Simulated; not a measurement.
# S2RbY, PBE: a self-consistent calculation at fixed positions

Program: an electronic-structure code (development build), plane waves with its own PAW datasets. The cell is a crystal's, with a point defect. It was generated, and needn't be a real material.

## Input

Lengths are in Å, energies in eV and positions fractional. Keys for the starting density, mixing and convergence are left out.

```yaml
crystal:
  lattice:
    - [4.312354, -4.2e-05, 0.001815]
    - [-2.156213, 3.736041, 0.000174]
    - [-2.153153, 1.247449, 7.212681]
  atoms:
    - { symbol: S, position: [0.502416, 0.495262, 0.498146] }
    - { symbol: Rb, position: [0.999376, 0.002851, 0.995878] }
    - { symbol: "Y", position: [0.242858, 0.755741, 0.722913] }
    - { symbol: S, position: [0.758796, 0.246496, 0.27117] }
kpoints:
  mp_grid: { grid: [5, 5, 3], shift: [0.0, 0.0, 0.0] }
magnetization:
  spin_polarized: false
scf:
  occupations: { method: fermi_dirac }
  lower_state_search: "off"
hamiltonian:
  pseudopotentials: { kind: paw }
  xc: pbe
basis:
  ecutwfc: 420
```

## Result

- Free energy: -8919.2637 eV per cell, -2229.8159 eV per atom (its zero depends on the PAW datasets)
- Energy extrapolated to zero smearing: -8919.1992 eV per cell
- Valence electrons: 32
- k-points at the start of the run: 38
- Spin: not polarised

Electrons near each atom are the smooth valence density's integral over a sphere (radii in Å: S 1.32, Rb 1.40, Y 1.40). The spheres may overlap, only waves up to 11 Å⁻¹ are summed, and the values aren't ionic charges.

| Atom | Electrons |
|---|---|
| S 1 | 5.05 |
| Rb 2 | 7.54 |
| Y 3 | 8.76 |
| S 4 | 5.06 |

Long-wave Fourier components of the smooth valence density, as the integral over the cell of the density times exp(-iG·r), in electrons:

| h k l | d, Å | Re | Im |
|---|---|---|---|
| 0 0 1 | 7.213 | -0.01 | 3.88 |
| 0 1 0 | 3.681 | 1.91 | 2.48 |
| 1 0 0 | 3.681 | 2.09 | -2.60 |
| 1 -1 -1 | 3.680 | 2.37 | 2.83 |
| 0 0 2 | 3.607 | -0.90 | -1.18 |
| 0 1 1 | 3.532 | -1.10 | -0.43 |
| 1 -1 0 | 3.531 | -1.16 | -0.44 |
| 1 0 -1 | 3.529 | -1.12 | 0.47 |
| 1 0 1 | 3.075 | 14.8 | 0.74 |
| 0 1 -1 | 3.073 | 14.8 | -0.80 |
| 1 -1 -2 | 3.073 | 14.8 | -1.16 |
| 0 1 2 | 2.829 | 3.54 | -2.28 |
| 1 -1 1 | 2.828 | 3.22 | -2.08 |
| 1 0 -2 | 2.826 | 3.42 | 2.19 |

This state isn't known to be the ground state.
